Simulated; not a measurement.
# Cr4F12, PBE +U: a self-consistent calculation at fixed positions

Program: an electronic-structure code (development build), plane waves with its own PAW datasets. The cell matches entry 2102658 of the Crystallography Open Database, at 1.046 times its volume per atom.

## Input

Lengths are in Å, energies in eV and positions fractional. Keys for the starting density, mixing and convergence are left out.

```yaml
crystal:
  lattice:
    - [2.35410298, 1.35913893, 4.45693991]
    - [-4.70820596, 2.71827787, 8.91387981]
    - [0.0, -2.71828802, 4.45693991]
  atoms:
    - { symbol: Cr, position: [0.0, 0.0, 0.0] }
    - { symbol: Cr, position: [0.0, 0.5, 0.0] }
    - { symbol: Cr, position: [0.5, 0.25, 0.5] }
    - { symbol: Cr, position: [0.5, 0.75, 0.5] }
    - { symbol: F, position: [0.91, 0.295, 0.25] }
    - { symbol: F, position: [0.91, 0.795, 0.25] }
    - { symbol: F, position: [0.25, 0.455, 0.59] }
    - { symbol: F, position: [0.25, 0.955, 0.59] }
    - { symbol: F, position: [0.59, 0.125, 0.91] }
    - { symbol: F, position: [0.59, 0.625, 0.91] }
    - { symbol: F, position: [0.09, 0.205, 0.75] }
    - { symbol: F, position: [0.09, 0.705, 0.75] }
    - { symbol: F, position: [0.75, 0.045, 0.41] }
    - { symbol: F, position: [0.75, 0.545, 0.41] }
    - { symbol: F, position: [0.41, 0.375, 0.09] }
    - { symbol: F, position: [0.41, 0.875, 0.09] }
kpoints:
  mp_grid: { grid: [5, 3, 5], shift: [0.5, 0.5, 0.5] }
magnetization:
  spin_polarized: true
scf:
  occupations: { method: fermi_dirac, width: 0.0276 }
hamiltonian:
  pseudopotentials: { kind: paw }
  xc: pbe
  hubbard:
    projectors: all-electron-ortho-atomic
    sites: [{ species: Cr, l: d, u_eff: 1.42 }]
basis:
  ecutwfc: 420
```

## Result

- Free energy: -23216.8805 eV per cell, -1451.0550 eV per atom (its zero depends on the PAW datasets)
- Energy extrapolated to zero smearing: -23216.8805 eV per cell
- Valence electrons: 140
- k-points at the start of the run: 38 (the crystal's symmetry wasn't imposed)
- Spin: collinear
- Total spin moment of the cell: about 12.0 μB

Electrons near each atom are the smooth valence density's integral over a sphere (radii in Å: Cr 1.40, F 0.96). The spheres may overlap, only waves up to 11 Å⁻¹ are summed, and the values aren't ionic charges. The spin moments are the program's own, from other spheres that don't overlap.

| Atom | Electrons | Spin moment, μB |
|---|---|---|
| Cr 1 | 14.23 | 2.40 |
| Cr 2 | 14.23 | 2.40 |
| Cr 3 | 14.23 | 2.40 |
| Cr 4 | 14.23 | 2.40 |
| F 5 | 6.76 | 0.02 |
| F 6 | 6.76 | 0.02 |
| F 7 | 6.76 | 0.02 |
| F 8 | 6.76 | 0.02 |
| F 9 | 6.76 | 0.02 |
| F 10 | 6.76 | 0.02 |
| F 11 | 6.76 | 0.02 |
| F 12 | 6.76 | 0.02 |
| F 13 | 6.76 | 0.02 |
| F 14 | 6.76 | 0.02 |
| F 15 | 6.76 | 0.02 |
| F 16 | 6.76 | 0.02 |

Long-wave Fourier components of the smooth valence density, as its integral over the cell times exp(-iG·r), in electrons:

| h k l | d, Å | Re | Im |
|---|---|---|---|
| 1 0 1 | 3.481 | 41.5 | 0.00 |
| 0 2 1 | 3.481 | 41.5 | 0.00 |
| 1 2 0 | 3.481 | 41.5 | 0.00 |
| 1 2 2 | 2.585 | 31.8 | 0.00 |
| 2 2 1 | 2.585 | 31.8 | 0.00 |
| 1 4 1 | 2.585 | 31.8 | 0.00 |
| 0 2 -1 | 2.354 | 3.16 | 0.00 |
| 1 0 -1 | 2.354 | 3.16 | 0.00 |
| 1 -2 0 | 2.354 | 3.16 | 0.00 |
| 2 4 2 | 2.228 | -23.7 | 0.00 |
| 1 0 2 | 2.082 | -43.2 | 0.00 |
| 0 2 2 | 2.082 | 43.2 | 0.00 |
| 2 0 1 | 2.082 | 43.2 | 0.00 |
| 0 4 1 | 2.082 | -43.2 | 0.00 |

This state isn't known to be the ground state.
